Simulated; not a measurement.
# O3C3NH9, PBEsol: a self-consistent calculation at fixed positions

Program: an electronic-structure code (development build), plane waves with its own PAW datasets. The system is an isolated atom, molecule or cluster in a periodic box.

## Input

Lengths are in Å, energies in eV and positions fractional. Keys for the starting density, mixing and convergence are left out.

```yaml
crystal:
  lattice:
    - [14.745015, 0.0, 0.0]
    - [0.0, 11.636842, 0.0]
    - [0.0, 0.0, 11.660229]
  atoms:
    - { symbol: O, position: [0.510233506, 0.564626417, 0.495538129] }
    - { symbol: C, position: [0.455510989, 0.494169006, 0.423243361] }
    - { symbol: "N", position: [0.397831552, 0.419877832, 0.494182782] }
    - { symbol: O, position: [0.339722918, 0.492653171, 0.537817151] }
    - { symbol: C, position: [0.58059263, 0.505304899, 0.545880604] }
    - { symbol: C, position: [0.664722226, 0.484372738, 0.466416002] }
    - { symbol: O, position: [0.693383997, 0.59725049, 0.446640787] }
    - { symbol: H, position: [0.422264689, 0.540304163, 0.370584241] }
    - { symbol: H, position: [0.499795847, 0.437447075, 0.369746853] }
    - { symbol: H, position: [0.36595895, 0.370489948, 0.435386828] }
    - { symbol: H, position: [0.292392582, 0.514829366, 0.475686899] }
    - { symbol: H, position: [0.598219354, 0.530663906, 0.630253147] }
    - { symbol: H, position: [0.551645883, 0.402165996, 0.570427697] }
    - { symbol: H, position: [0.646082735, 0.450223118, 0.392731811] }
    - { symbol: H, position: [0.707607418, 0.442053051, 0.509716003] }
    - { symbol: H, position: [0.661244836, 0.629510052, 0.37710553] }
kpoints:
  mp_grid: { grid: [1, 1, 1], shift: [0.0, 0.0, 0.0] }
magnetization:
  spin_polarized: false
scf:
  occupations: { method: gaussian, width: 0.0426 }
  lower_state_search: "off"
hamiltonian:
  pseudopotentials: { kind: paw }
  xc: pbesol
basis:
  ecutwfc: 420
```

## Result

- Free energy: -2936.8786 eV per cell, -183.5549 eV per atom (its zero depends on the PAW datasets)
- Energy extrapolated to zero smearing: -2936.8786 eV per cell
- Valence electrons: 44
- k-points at the start of the run: 1
- Spin: not polarised

Electrons near each atom are the smooth valence density's integral over a sphere (radii in Å: O 0.95, C 1.06, N 1.02, H 0.66). The spheres may overlap, only waves up to 11 Å⁻¹ are summed, and the values aren't ionic charges.

| Atom | Electrons |
|---|---|
| O 1 | 5.99 |
| C 2 | 5.00 |
| N 3 | 5.78 |
| O 4 | 6.04 |
| C 5 | 4.71 |
| C 6 | 5.08 |
| O 7 | 5.95 |
| H 8 | 1.08 |
| H 9 | 0.85 |
| H 10 | 0.99 |
| H 11 | 0.90 |
| H 12 | 0.91 |
| H 13 | 0.69 |
| H 14 | 1.03 |
| H 15 | 1.08 |
| H 16 | 0.94 |

Long-wave Fourier components of the smooth valence density, as its integral over the cell times exp(-iG·r), in electrons:

| h k l | d, Å | Re | Im |
|---|---|---|---|
| 1 0 0 | 14.745 | -30.1 | 3.54 |
| 0 0 1 | 11.660 | -40.1 | -4.07 |
| 0 1 0 | 11.637 | -39.5 | 1.77 |
| 1 0 1 | 9.146 | 29.7 | -0.42 |
| 1 0 -1 | 9.146 | 24.9 | -5.37 |
| 1 1 0 | 9.135 | 22.2 | -2.95 |
| 1 -1 0 | 9.135 | 32.1 | -2.13 |
| 0 1 1 | 8.237 | 37.0 | 1.73 |
| 0 1 -1 | 8.237 | 34.9 | -4.92 |
| 2 0 0 | 7.372 | 3.74 | -0.50 |
| 1 1 1 | 7.191 | -22.3 | 1.59 |
| 1 1 -1 | 7.191 | -17.8 | 3.35 |
| 1 -1 1 | 7.191 | -30.9 | -1.74 |
| 1 -1 -1 | 7.191 | -27.5 | 4.97 |

This state isn't known to be the ground state.
